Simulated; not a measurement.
# CaO2, r2SCAN: a self-consistent calculation at fixed positions

Program: an electronic-structure code (development build), plane waves with its own PAW datasets. The cell is a known structure type with other elements put in, at an estimated volume. It was generated, and needn't be a real material.

## Input

Lengths are in Å, energies in eV and positions fractional. Keys for the starting density, mixing and convergence are left out.

```yaml
crystal:
  lattice:
    - [0.0, 2.605947, 2.605947]
    - [2.605947, 0.0, 2.605947]
    - [2.605947, 2.605947, 0.0]
  atoms:
    - { symbol: Ca, position: [0.0, 0.0, 0.0] }
    - { symbol: O, position: [0.25, 0.25, 0.25] }
    - { symbol: O, position: [0.75, 0.75, 0.75] }
kpoints:
  mp_grid: { grid: [6, 6, 6], shift: [0.0, 0.0, 0.0] }
magnetization:
  spin_polarized: false
scf:
  occupations: { method: gaussian, width: 0.2453 }
  lower_state_search: "off"
hamiltonian:
  pseudopotentials: { kind: paw }
  xc: r2scan
basis:
  ecutwfc: 500
```

## Result

- Free energy: -2957.3166 eV per cell, -985.7722 eV per atom (its zero depends on the PAW datasets)
- Energy extrapolated to zero smearing: -2957.2402 eV per cell
- Valence electrons: 22
- k-points at the start of the run: 16
- Spin: not polarised

Electrons near each atom are the smooth valence density's integral over a sphere (radii in Å: Ca 1.40, O 0.95). The spheres may overlap, only waves up to 11 Å⁻¹ are summed, and the values aren't ionic charges.

| Atom | Electrons |
|---|---|
| Ca 1 | 8.94 |
| O 2 | 5.48 |
| O 3 | 5.48 |

Long-wave Fourier components of the smooth valence density, as the integral over the cell of the density times exp(-iG·r), in electrons:

| h k l | d, Å | Re | Im |
|---|---|---|---|
| 0 0 1 | 3.009 | 5.71 | 0.00 |
| 0 1 0 | 3.009 | 5.71 | 0.00 |
| 1 0 0 | 3.009 | 5.71 | 0.00 |
| 1 1 1 | 3.009 | 5.71 | 0.00 |
| 0 1 1 | 2.606 | -2.98 | 0.00 |
| 1 0 1 | 2.606 | -2.98 | 0.00 |
| 1 1 0 | 2.606 | -2.98 | 0.00 |
| 0 1 -1 | 1.843 | 8.38 | 0.00 |
| 1 0 -1 | 1.843 | 8.38 | 0.00 |
| 1 1 2 | 1.843 | 8.38 | 0.00 |
| 1 -1 0 | 1.843 | 8.38 | 0.00 |
| 1 2 1 | 1.843 | 8.38 | 0.00 |
| 2 1 1 | 1.843 | 8.38 | 0.00 |
| 0 1 2 | 1.571 | 2.25 | 0.00 |

This state isn't known to be the ground state.
